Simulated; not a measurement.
# Te2Cu4O6Br2AuF5, PBE: a self-consistent calculation at fixed positions

Program: an electronic-structure code (development build), plane waves with its own PAW datasets. The cell is a stack of two films. It was generated, and needn't be a real material.

## Input

Lengths are in Å, energies in eV and positions fractional. Keys for the starting density, mixing and convergence are left out.

```yaml
crystal:
  lattice:
    - [6.118963, -0.107412, 0.028264]
    - [-0.170976, -7.793262, -0.097212]
    - [0.038525, 0.101314, 8.118063]
  atoms:
    - { symbol: Te, position: [0.552804, 0.471756, 0.274938] }
    - { symbol: Te, position: [0.069439, 0.945615, 0.502605] }
    - { symbol: Cu, position: [0.043367, 0.317439, 0.146345] }
    - { symbol: Cu, position: [0.560063, 0.133594, 0.573636] }
    - { symbol: O, position: [0.381239, 0.301748, 0.159973] }
    - { symbol: O, position: [0.87354, 0.182449, 0.572894] }
    - { symbol: O, position: [0.271932, 0.112159, 0.553035] }
    - { symbol: O, position: [0.780985, 0.313205, 0.206904] }
    - { symbol: Cu, position: [0.608858, 0.131729, 0.056565] }
    - { symbol: O, position: [0.031894, 0.055862, 0.237065] }
    - { symbol: O, position: [0.571098, 0.367749, 0.505772] }
    - { symbol: Br, position: [0.07333, 0.549389, 0.286795] }
    - { symbol: Br, position: [0.588814, 0.875604, 0.43167] }
    - { symbol: Au, position: [0.282605, 0.652913, 0.774035] }
    - { symbol: F, position: [0.349922, 0.466709, 0.806513] }
    - { symbol: F, position: [0.143232, 0.910212, 0.754979] }
    - { symbol: F, position: [0.757949, 0.134222, 0.770022] }
    - { symbol: F, position: [0.910086, 0.546256, 0.769793] }
    - { symbol: F, position: [0.508396, 0.806523, 0.753572] }
    - { symbol: Cu, position: [0.662388, 0.336317, 0.912515] }
kpoints:
  mp_grid: { grid: [3, 3, 3], shift: [0.5, 0.5, 0.0] }
magnetization:
  spin_polarized: false
scf:
  occupations: { method: fermi_dirac }
  lower_state_search: "off"
hamiltonian:
  pseudopotentials: { kind: paw }
  xc: pbe
basis:
  ecutwfc: 420
```

## Result

- Free energy: -66594.8439 eV per cell, -3329.7422 eV per atom (its zero depends on the PAW datasets)
- Energy extrapolated to zero smearing: -66594.6681 eV per cell
- Valence electrons: 212
- k-points at the start of the run: 14
- Spin: not polarised

Electrons near each atom are the smooth valence density's integral over a sphere (radii in Å: Te 1.40, Cu 1.40, O 0.95, Br 1.40, Au 1.40, F 0.96). The spheres may overlap, only waves up to 11 Å⁻¹ are summed, and the values aren't ionic charges.

| Atom | Electrons |
|---|---|
| Te 1 | 14.36 |
| Te 2 | 14.16 |
| Cu 3 | 19.42 |
| Cu 4 | 19.40 |
| O 5 | 5.67 |
| O 6 | 5.39 |
| O 7 | 5.76 |
| O 8 | 5.80 |
| Cu 9 | 18.51 |
| O 10 | 5.38 |
| O 11 | 5.53 |
| Br 12 | 6.27 |
| Br 13 | 6.11 |
| Au 14 | 19.37 |
| F 15 | 7.22 |
| F 16 | 6.67 |
| F 17 | 6.65 |
| F 18 | 6.55 |
| F 19 | 6.72 |
| Cu 20 | 18.51 |

Long-wave Fourier components of the smooth valence density, as its integral over the cell times exp(-iG·r), in electrons:

| h k l | d, Å | Re | Im |
|---|---|---|---|
| 0 0 1 | 8.116 | -0.94 | 13.3 |
| 0 1 0 | 7.793 | -0.78 | -56.5 |
| 1 0 0 | 6.120 | -25.4 | 12.3 |
| 0 1 -1 | 5.693 | -1.93 | -31.1 |
| 0 1 1 | 5.552 | -59.5 | -11.7 |
| 1 0 1 | 4.908 | 5.57 | -3.31 |
| 1 0 -1 | 4.865 | -10.9 | 28.1 |
| 1 -1 0 | 4.823 | -36.7 | -10.4 |
| 1 1 0 | 4.803 | 46.9 | 20.8 |
| 1 -1 1 | 4.188 | -16.5 | -14.4 |
| 1 1 -1 | 4.149 | 16.1 | -16.7 |
| 1 1 1 | 4.119 | -13.8 | 23.1 |
| 1 -1 -1 | 4.106 | -23.1 | 39.1 |
| 0 0 2 | 4.058 | -17.1 | -19.9 |

This state isn't known to be the ground state.
